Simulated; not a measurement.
# O4Sr2RuLa3Si9Ir3, PBE: a self-consistent calculation at fixed positions

Program: an electronic-structure code (development build), plane waves with its own PAW datasets. The cell is a stack of two films. It was generated, and needn't be a real material.

## Input

Lengths are in Å, energies in eV and positions fractional. Keys for the starting density, mixing and convergence are left out.

```yaml
crystal:
  lattice:
    - [4.100477, -0.026584, -0.027891]
    - [0.026584, -4.114766, -0.14038]
    - [-0.152364, 0.766866, 22.713974]
  atoms:
    - { symbol: O, position: [0.956843, 0.235637, 0.218724] }
    - { symbol: O, position: [0.470894, 0.736093, 0.223395] }
    - { symbol: Sr, position: [0.446313, 0.213402, 0.031655] }
    - { symbol: Sr, position: [0.988848, 0.70274, 0.147538] }
    - { symbol: Ru, position: [0.429537, 0.243088, 0.223938] }
    - { symbol: O, position: [0.482772, 0.229607, 0.136036] }
    - { symbol: O, position: [0.972739, 0.74592, 0.048752] }
    - { symbol: La, position: [0.878662, 0.89832, 0.299375] }
    - { symbol: La, position: [0.369162, 0.378183, 0.543901] }
    - { symbol: La, position: [0.87111, 0.91173, 0.789375] }
    - { symbol: Si, position: [0.343967, 0.925082, 0.424991] }
    - { symbol: Si, position: [0.881564, 0.370709, 0.652289] }
    - { symbol: Si, position: [0.371392, 0.931732, 0.90556] }
    - { symbol: Si, position: [0.867442, 0.38667, 0.422927] }
    - { symbol: Si, position: [0.353126, 0.901004, 0.664322] }
    - { symbol: Si, position: [0.839294, 0.394496, 0.901202] }
    - { symbol: Ir, position: [0.837386, 0.876915, 0.468072] }
    - { symbol: Ir, position: [0.380065, 0.43898, 0.714882] }
    - { symbol: Ir, position: [0.887588, 0.8678, 0.957715] }
    - { symbol: Si, position: [0.369011, 0.388079, 0.348668] }
    - { symbol: Si, position: [0.846609, 0.889426, 0.591875] }
    - { symbol: Si, position: [0.391683, 0.403646, 0.830176] }
kpoints:
  mp_grid: { grid: [5, 5, 1], shift: [0.0, 0.0, 0.0] }
magnetization:
  spin_polarized: false
scf:
  occupations: { method: methfessel_paxton, width: 0.0102 }
  lower_state_search: "off"
hamiltonian:
  pseudopotentials: { kind: paw }
  xc: pbe
basis:
  ecutwfc: 420
```

## Result

- Free energy: -75527.1069 eV per cell, -3433.0503 eV per atom (its zero depends on the PAW datasets)
- Energy extrapolated to zero smearing: -75527.1070 eV per cell
- Valence electrons: 180
- k-points at the start of the run: 13
- Spin: not polarised

Electrons near each atom are the smooth valence density's integral over a sphere (radii in Å: O 0.95, Sr 1.40, Ru 1.40, La 1.40, Si 1.40, Ir 1.40). The spheres may overlap, only waves up to 11 Å⁻¹ are summed, and the values aren't ionic charges.

| Atom | Electrons |
|---|---|
| O 1 | 5.72 |
| O 2 | 5.68 |
| Sr 3 | 8.14 |
| Sr 4 | 8.14 |
| Ru 5 | 15.47 |
| O 6 | 5.61 |
| O 7 | 5.57 |
| La 8 | 8.32 |
| La 9 | 8.27 |
| La 10 | 8.27 |
| Si 11 | 3.80 |
| Si 12 | 3.56 |
| Si 13 | 3.58 |
| Si 14 | 3.80 |
| Si 15 | 3.65 |
| Si 16 | 3.63 |
| Ir 17 | 16.48 |
| Ir 18 | 16.22 |
| Ir 19 | 16.27 |
| Si 20 | 3.34 |
| Si 21 | 3.52 |
| Si 22 | 3.48 |

Long-wave Fourier components of the smooth valence density, as its integral over the cell times exp(-iG·r), in electrons:

| h k l | d, Å | Re | Im |
|---|---|---|---|
| 0 0 1 | 22.673 | 6.49 | -13.1 |
| 0 0 2 | 11.337 | -7.59 | -8.52 |
| 0 0 3 | 7.558 | -8.33 | 5.54 |
| 0 0 4 | 5.668 | 36.2 | 30.3 |
| 0 0 5 | 4.535 | 2.09 | -3.90 |
| 0 1 0 | 4.107 | 11.4 | 1.83 |
| 1 0 0 | 4.100 | -0.81 | 7.31 |
| 0 1 -1 | 4.090 | 10.9 | 12.4 |
| 1 0 -1 | 4.044 | 1.08 | 0.00 |
| 1 0 1 | 4.026 | 8.24 | 0.99 |
| 0 1 1 | 3.994 | -0.28 | -9.17 |
| 0 1 -2 | 3.948 | 31.8 | 4.38 |
| 1 0 -2 | 3.872 | 37.9 | 3.26 |
| 1 0 2 | 3.840 | 4.93 | 33.7 |

This state isn't known to be the ground state.
